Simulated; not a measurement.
# OB, PBE: a self-consistent calculation at fixed positions

Program: an electronic-structure code (development build), plane waves with its own PAW datasets. The cell is a known structure type with other elements put in, then strained and with its atoms displaced. It was generated, and needn't be a real material.

## Input

Lengths are in Å, energies in eV and positions fractional. Keys for the starting density, mixing and convergence are left out.

```yaml
crystal:
  lattice:
    - [0.05468, 1.719008, 1.794653]
    - [1.769654, -0.011287, 1.86062]
    - [1.771555, 1.786875, -0.013188]
  atoms:
    - { symbol: O, position: [0.008586, 0.027294, 0.975695] }
    - { symbol: B, position: [0.510386, 0.50871, 0.486726] }
kpoints:
  mp_grid: { grid: [9, 8, 8], shift: [0.5, 0.0, 0.5] }
magnetization:
  spin_polarized: false
scf:
  occupations: { method: fermi_dirac, width: 0.0361 }
  lower_state_search: "off"
hamiltonian:
  pseudopotentials: { kind: paw }
  xc: pbe
basis:
  ecutwfc: 420
```

## Result

- Free energy: -718.6327 eV per cell, -359.3164 eV per atom (its zero depends on the PAW datasets)
- Energy extrapolated to zero smearing: -718.6312 eV per cell
- Valence electrons: 9
- k-points at the start of the run: 288
- Spin: not polarised

Electrons near each atom are the smooth valence density's integral over a sphere (radii in Å: O 0.95, B 1.15). The spheres may overlap, only waves up to 11 Å⁻¹ are summed, and the values aren't ionic charges.

| Atom | Electrons |
|---|---|
| O 1 | 5.88 |
| B 2 | 3.33 |

Long-wave Fourier components of the smooth valence density, as its integral over the cell times exp(-iG·r), in electrons:

| h k l | d, Å | Re | Im |
|---|---|---|---|
| 0 0 1 | 2.084 | 2.57 | 0.42 |
| 0 1 0 | 2.078 | 2.54 | -0.49 |
| 1 1 1 | 2.065 | 2.59 | -0.20 |
| 1 0 0 | 1.980 | 2.52 | -0.13 |
| 1 1 0 | 1.832 | 2.90 | -0.65 |
| 1 0 1 | 1.757 | 2.75 | 0.26 |
| 0 1 1 | 1.742 | 2.72 | -0.04 |
| 0 1 -1 | 1.297 | 1.18 | -0.41 |
| 1 2 1 | 1.282 | 1.16 | -0.30 |
| 1 1 2 | 1.258 | 1.10 | 0.09 |
| 1 0 -1 | 1.244 | 1.02 | -0.22 |
| 2 1 1 | 1.240 | 1.02 | -0.13 |
| 1 -1 0 | 1.217 | 0.95 | 0.12 |
| 1 2 0 | 1.115 | 0.79 | -0.30 |

This state isn't known to be the ground state.
